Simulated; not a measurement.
# Al3BaZr, a composed functional: a self-consistent calculation at fixed positions

Program: an electronic-structure code (development build), plane waves with its own PAW datasets. The cell is a known structure type with other elements put in, at an estimated volume. It was generated, and needn't be a real material.

## Input

Lengths are in Å, energies in eV and positions fractional. Keys for the starting density, mixing and convergence are left out.

```yaml
crystal:
  lattice:
    - [4.533673, 0.0, 0.0]
    - [0.0, 4.533673, 0.0]
    - [0.0, 0.0, 4.533673]
  atoms:
    - { symbol: Al, position: [0.0, 0.5, 0.5] }
    - { symbol: Al, position: [0.5, 0.0, 0.5] }
    - { symbol: Al, position: [0.5, 0.5, 0.0] }
    - { symbol: Ba, position: [0.0, 0.0, 0.0] }
    - { symbol: Zr, position: [0.5, 0.5, 0.5] }
kpoints:
  mp_grid: { grid: [4, 4, 4], shift: [0.5, 0.5, 0.5] }
magnetization:
  spin_polarized: false
scf:
  occupations: { method: methfessel_paxton, width: 0.0154 }
  lower_state_search: "off"
hamiltonian:
  pseudopotentials: { kind: paw }
  xc: { exchange: { slater: 0.48, b88: 0.52 }, correlation: lyp }
basis:
  ecutwfc: 420
```

## Result

- Free energy: -11519.5208 eV per cell, -2303.9042 eV per atom (its zero depends on the PAW datasets)
- Energy extrapolated to zero smearing: -11519.5203 eV per cell
- Valence electrons: 31
- k-points at the start of the run: 4
- Spin: not polarised

Electrons near each atom are the smooth valence density's integral over a sphere (radii in Å: Al 1.40, Ba 1.40, Zr 1.40). The spheres may overlap, only waves up to 11 Å⁻¹ are summed, and the values aren't ionic charges.

| Atom | Electrons |
|---|---|
| Al 1 | 2.70 |
| Al 2 | 2.70 |
| Al 3 | 2.70 |
| Ba 4 | 7.58 |
| Zr 5 | 11.45 |

Long-wave Fourier components of the smooth valence density, as its integral over the cell times exp(-iG·r), in electrons:

| h k l | d, Å | Re | Im |
|---|---|---|---|
| 0 0 1 | 4.534 | -4.30 | 0.00 |
| 0 1 0 | 4.534 | -4.30 | 0.00 |
| 1 0 0 | 4.534 | -4.30 | 0.00 |
| 0 1 1 | 3.206 | 9.79 | 0.00 |
| 0 1 -1 | 3.206 | 9.79 | 0.00 |
| 1 0 1 | 3.206 | 9.79 | 0.00 |
| 1 0 -1 | 3.206 | 9.79 | 0.00 |
| 1 1 0 | 3.206 | 9.79 | 0.00 |
| 1 -1 0 | 3.206 | 9.79 | 0.00 |
| 1 1 1 | 2.618 | -1.78 | 0.00 |
| 1 1 -1 | 2.618 | -1.78 | 0.00 |
| 1 -1 1 | 2.618 | -1.78 | 0.00 |
| 1 -1 -1 | 2.618 | -1.78 | 0.00 |
| 0 0 2 | 2.267 | 5.58 | 0.00 |

This state isn't known to be the ground state.
